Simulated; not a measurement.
# Ag8, PBE: a self-consistent calculation at fixed positions

Program: an electronic-structure code (development build), plane waves with its own PAW datasets. The cell is disordered. It was generated, and needn't be a real material.

## Input

Lengths are in Å, energies in eV and positions fractional. Keys for the starting density, mixing and convergence are left out.

```yaml
crystal:
  lattice:
    - [5.54709, 0.889309, -0.754708]
    - [0.574117, 4.73326, -0.248674]
    - [0.755899, -0.141905, 5.636926]
  atoms:
    - { symbol: Ag, position: [0.087236, 0.377911, 0.927046] }
    - { symbol: Ag, position: [0.601372, 0.51183, 0.864192] }
    - { symbol: Ag, position: [0.692032, 0.223432, 0.447682] }
    - { symbol: Ag, position: [0.13614, 0.487463, 0.462829] }
    - { symbol: Ag, position: [0.934676, 0.915776, 0.788702] }
    - { symbol: Ag, position: [0.523765, 0.048809, 0.051702] }
    - { symbol: Ag, position: [0.114463, 0.954882, 0.220346] }
    - { symbol: Ag, position: [0.361742, 0.964456, 0.619396] }
kpoints:
  mp_grid: { grid: [4, 4, 3], shift: [0.5, 0.0, 0.0] }
magnetization:
  spin_polarized: false
scf:
  occupations: { method: fermi_dirac }
  lower_state_search: "off"
hamiltonian:
  pseudopotentials: { kind: paw }
  xc: pbe
basis:
  ecutwfc: 420
```

## Result

- Free energy: -60721.7199 eV per cell, -7590.2150 eV per atom (its zero depends on the PAW datasets)
- Energy extrapolated to zero smearing: -60721.6817 eV per cell
- Valence electrons: 152
- k-points at the start of the run: 24
- Spin: not polarised

Electrons near each atom are the smooth valence density's integral over a sphere (radii in Å: Ag 1.40). The spheres may overlap, only waves up to 11 Å⁻¹ are summed, and the values aren't ionic charges.

| Atom | Electrons |
|---|---|
| Ag 1 | 18.24 |
| Ag 2 | 18.15 |
| Ag 3 | 18.13 |
| Ag 4 | 18.10 |
| Ag 5 | 18.27 |
| Ag 6 | 18.26 |
| Ag 7 | 18.21 |
| Ag 8 | 18.23 |

Long-wave Fourier components of the smooth valence density, as its integral over the cell times exp(-iG·r), in electrons:

| h k l | d, Å | Re | Im |
|---|---|---|---|
| 0 0 1 | 5.678 | 4.64 | 16.6 |
| 1 0 0 | 5.441 | 6.37 | -10.3 |
| 0 1 0 | 4.575 | 18.9 | -15.4 |
| 1 1 0 | 4.116 | 1.02 | 4.16 |
| 1 0 1 | 3.952 | -10.8 | 3.09 |
| 1 0 -1 | 3.906 | 5.72 | 10.1 |
| 0 1 -1 | 3.674 | 9.06 | 11.4 |
| 0 1 1 | 3.461 | -6.37 | -6.60 |
| 1 1 -1 | 3.408 | -16.0 | -3.90 |
| 1 1 1 | 3.261 | -3.22 | -12.4 |
| 1 -1 0 | 3.100 | -15.9 | -8.75 |
| 0 0 2 | 2.839 | 14.6 | 16.3 |
| 1 -1 1 | 2.777 | 18.6 | 14.3 |
| 2 0 0 | 2.720 | 17.1 | -35.8 |

This state isn't known to be the ground state.
